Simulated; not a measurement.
# SmB5, r2SCAN: a self-consistent calculation at fixed positions

Program: an electronic-structure code (development build), plane waves with its own PAW datasets. The cell is a crystal's, with a point defect. It was generated, and needn't be a real material.

## Input

Lengths are in Å, energies in eV and positions fractional. Keys for the starting density, mixing and convergence are left out.

```yaml
crystal:
  lattice:
    - [4.223414, -0.001903, 0.000867]
    - [-0.001903, 4.226258, -0.001227]
    - [0.000867, -0.001227, 4.226962]
  atoms:
    - { symbol: Sm, position: [0.502047, 0.494994, 0.49832] }
    - { symbol: B, position: [0.019547, 0.005155, 0.296497] }
    - { symbol: B, position: [0.004379, 0.003799, 0.693766] }
    - { symbol: B, position: [0.285575, 0.017223, 0.016269] }
    - { symbol: B, position: [0.015577, 0.275659, 0.981517] }
    - { symbol: B, position: [0.010703, 0.702844, 0.001854] }
kpoints:
  mp_grid: { grid: [4, 4, 4], shift: [0.0, 0.0, 0.0] }
magnetization:
  spin_polarized: false
scf:
  occupations: { method: gaussian, width: 0.0108 }
  lower_state_search: standard
hamiltonian:
  pseudopotentials: { kind: paw }
  xc: r2scan
basis:
  ecutwfc: 500
```

## Result

- Free energy: -9035.7314 eV per cell, -1505.9552 eV per atom (its zero depends on the PAW datasets)
- Energy extrapolated to zero smearing: -9035.7312 eV per cell
- Valence electrons: 31
- k-points at the start of the run: 36
- Spin: not polarised

Electrons near each atom are the smooth valence density's integral over a sphere (radii in Å: Sm 1.40, B 1.15). The spheres may overlap, only waves up to 11 Å⁻¹ are summed, and the values aren't ionic charges.

| Atom | Electrons |
|---|---|
| Sm 1 | 13.56 |
| B 2 | 3.40 |
| B 3 | 3.31 |
| B 4 | 3.35 |
| B 5 | 3.44 |
| B 6 | 3.11 |

Long-wave Fourier components of the smooth valence density, as its integral over the cell times exp(-iG·r), in electrons:

| h k l | d, Å | Re | Im |
|---|---|---|---|
| 0 0 1 | 4.227 | -6.45 | -0.14 |
| 0 1 0 | 4.226 | -6.02 | -0.78 |
| 1 0 0 | 4.223 | -3.46 | -2.48 |
| 0 1 -1 | 2.990 | 8.18 | 0.20 |
| 1 -1 0 | 2.989 | 10.7 | -1.79 |
| 1 0 1 | 2.988 | 9.90 | -1.35 |
| 0 1 1 | 2.988 | 8.54 | -0.04 |
| 1 0 -1 | 2.987 | 10.5 | -1.90 |
| 1 1 0 | 2.986 | 10.3 | -1.48 |
| 1 -1 1 | 2.441 | -8.33 | -0.52 |
| 1 -1 -1 | 2.439 | -7.63 | -0.32 |
| 1 1 -1 | 2.439 | -8.20 | -0.85 |
| 1 1 1 | 2.439 | -8.36 | -0.96 |
| 0 0 2 | 2.114 | 6.36 | 0.08 |

This state isn't known to be the ground state.
